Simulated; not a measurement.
# Sb, PBE: a self-consistent calculation at fixed positions

Program: an electronic-structure code (development build), plane waves with its own PAW datasets. The system is an isolated atom, molecule or cluster in a periodic box.

## Input

Lengths are in Å, energies in eV and positions fractional. Keys for the starting density, mixing and convergence are left out.

```yaml
crystal:
  lattice:
    - [10.486975, 0.0, 0.0]
    - [0.0, 11.369379, 0.0]
    - [0.0, 0.0, 9.671285]
  atoms:
    - { symbol: Sb, position: [0.907736, 0.213822, 0.098308] }
kpoints:
  mp_grid: { grid: [1, 1, 1], shift: [0.0, 0.0, 0.0] }
magnetization:
  spin_polarized: false
scf:
  occupations: { method: fermi_dirac }
  lower_state_search: "off"
hamiltonian:
  pseudopotentials: { kind: paw }
  xc: pbe
basis:
  ecutwfc: 420
```

## Result

- Free energy: -6480.7741 eV per cell, -6480.7741 eV per atom (its zero depends on the PAW datasets)
- Energy extrapolated to zero smearing: -6480.5662 eV per cell
- Valence electrons: 15
- k-points at the start of the run: 1
- Spin: not polarised

Electrons near each atom are the smooth valence density's integral over a sphere (radii in Å: Sb 1.40). The spheres may overlap, only waves up to 11 Å⁻¹ are summed, and the values aren't ionic charges.

| Atom | Electrons |
|---|---|
| Sb 1 | 12.79 |

Long-wave Fourier components of the smooth valence density, as its integral over the cell times exp(-iG·r), in electrons:

| h k l | d, Å | Re | Im |
|---|---|---|---|
| 0 1 0 | 11.369 | 3.22 | -13.9 |
| 1 0 0 | 10.487 | 11.8 | 7.76 |
| 0 0 1 | 9.671 | 11.4 | -8.12 |
| 1 1 0 | 7.708 | 9.77 | -9.36 |
| 1 -1 0 | 7.708 | -4.67 | 12.7 |
| 0 1 1 | 7.367 | -5.10 | -12.4 |
| 0 1 -1 | 7.367 | 10.0 | -8.90 |
| 1 0 1 | 7.109 | 13.3 | -0.51 |
| 1 0 -1 | 7.109 | 4.85 | 12.4 |
| 1 1 1 | 6.028 | 2.40 | -12.5 |
| 1 1 -1 | 6.028 | 12.6 | -1.86 |
| 1 -1 1 | 6.028 | 3.34 | 12.3 |
| 1 -1 -1 | 6.028 | -10.5 | 7.20 |
| 0 2 0 | 5.685 | -11.2 | -5.49 |

This state isn't known to be the ground state.
